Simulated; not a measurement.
# Sb4Ce4Te4, a composed functional: a self-consistent calculation at fixed positions

Program: an electronic-structure code (development build), plane waves with its own PAW datasets. The cell is a slab in vacuum. It was generated, and needn't be a real material.

## Input

Lengths are in Å, energies in eV and positions fractional. Keys for the starting density, mixing and convergence are left out.

```yaml
crystal:
  lattice:
    - [19.774064, 0.0, 0.0]
    - [-0.061327, 4.446553, 0.0]
    - [0.0, 0.0, 20.41694752]
  atoms:
    - { symbol: Sb, position: [0.484839, 0.233777, 0.44948238] }
    - { symbol: Sb, position: [0.988968, 0.669629, 0.44489095] }
    - { symbol: Sb, position: [0.963125, 0.231245, 0.55882916] }
    - { symbol: Sb, position: [0.474019, 0.799758, 0.56066906] }
    - { symbol: Ce, position: [0.322019, 0.272467, 0.51534615] }
    - { symbol: Ce, position: [0.100396, 0.825717, 0.56646627] }
    - { symbol: Ce, position: [0.8503, 0.263959, 0.42668493] }
    - { symbol: Ce, position: [0.621249, 0.695549, 0.49443525] }
    - { symbol: Te, position: [0.170253, 0.240561, 0.49361532] }
    - { symbol: Te, position: [0.281241, 0.783026, 0.4163208] }
    - { symbol: Te, position: [0.63507, 0.251024, 0.5836792] }
    - { symbol: Te, position: [0.783146, 0.733495, 0.52055352] }
kpoints:
  mp_grid: { grid: [1, 4, 1], shift: [0.5, 0.5, 0.0] }
magnetization:
  spin_polarized: false
scf:
  occupations: { method: fermi_dirac, width: 0.0914 }
  lower_state_search: "off"
hamiltonian:
  pseudopotentials: { kind: paw }
  xc: { exchange: { rpw86: 0.71, pbe: 0.29 }, correlation: pbe }
efield:
  axis: 3
  dipole_correction: true
basis:
  ecutwfc: 420
```

## Result

- Free energy: -80616.6852 eV per cell, -6718.0571 eV per atom (its zero depends on the PAW datasets)
- Energy extrapolated to zero smearing: -80616.1462 eV per cell
- Valence electrons: 172
- k-points at the start of the run: 2
- Spin: not polarised

Electrons near each atom are the smooth valence density's integral over a sphere (radii in Å: Sb 1.40, Ce 1.40, Te 1.40). The spheres may overlap, only waves up to 11 Å⁻¹ are summed, and the values aren't ionic charges.

| Atom | Electrons |
|---|---|
| Sb 1 | 12.97 |
| Sb 2 | 12.98 |
| Sb 3 | 12.97 |
| Sb 4 | 12.96 |
| Ce 5 | 9.27 |
| Ce 6 | 9.36 |
| Ce 7 | 9.26 |
| Ce 8 | 9.38 |
| Te 9 | 14.25 |
| Te 10 | 14.09 |
| Te 11 | 14.21 |
| Te 12 | 14.09 |

Long-wave Fourier components of the smooth valence density, as the integral over the cell of the density times exp(-iG·r), in electrons:

| h k l | d, Å | Re | Im |
|---|---|---|---|
| 0 0 1 | 20.417 | -159 | 2.88 |
| 1 0 0 | 19.772 | -0.16 | -1.34 |
| 1 0 1 | 14.204 | -9.03 | -2.34 |
| 1 0 -1 | 14.204 | 8.72 | 4.96 |
| 0 0 2 | 10.209 | 123 | -5.27 |
| 2 0 0 | 9.886 | 10.1 | -2.59 |
| 1 0 2 | 9.071 | 15.8 | 4.65 |
| 1 0 -2 | 9.071 | -13.9 | -7.11 |
| 2 0 1 | 8.898 | 4.87 | 9.61 |
| 2 0 -1 | 8.898 | -22.8 | -4.48 |
| 2 0 2 | 7.102 | -16.9 | -13.7 |
| 2 0 -2 | 7.102 | 28.3 | 8.56 |
| 0 0 3 | 6.806 | -77.1 | 6.80 |
| 3 0 0 | 6.591 | -0.49 | 13.6 |

This state isn't known to be the ground state. Spin polarisation was switched off, and a magnetic state may lie much lower.
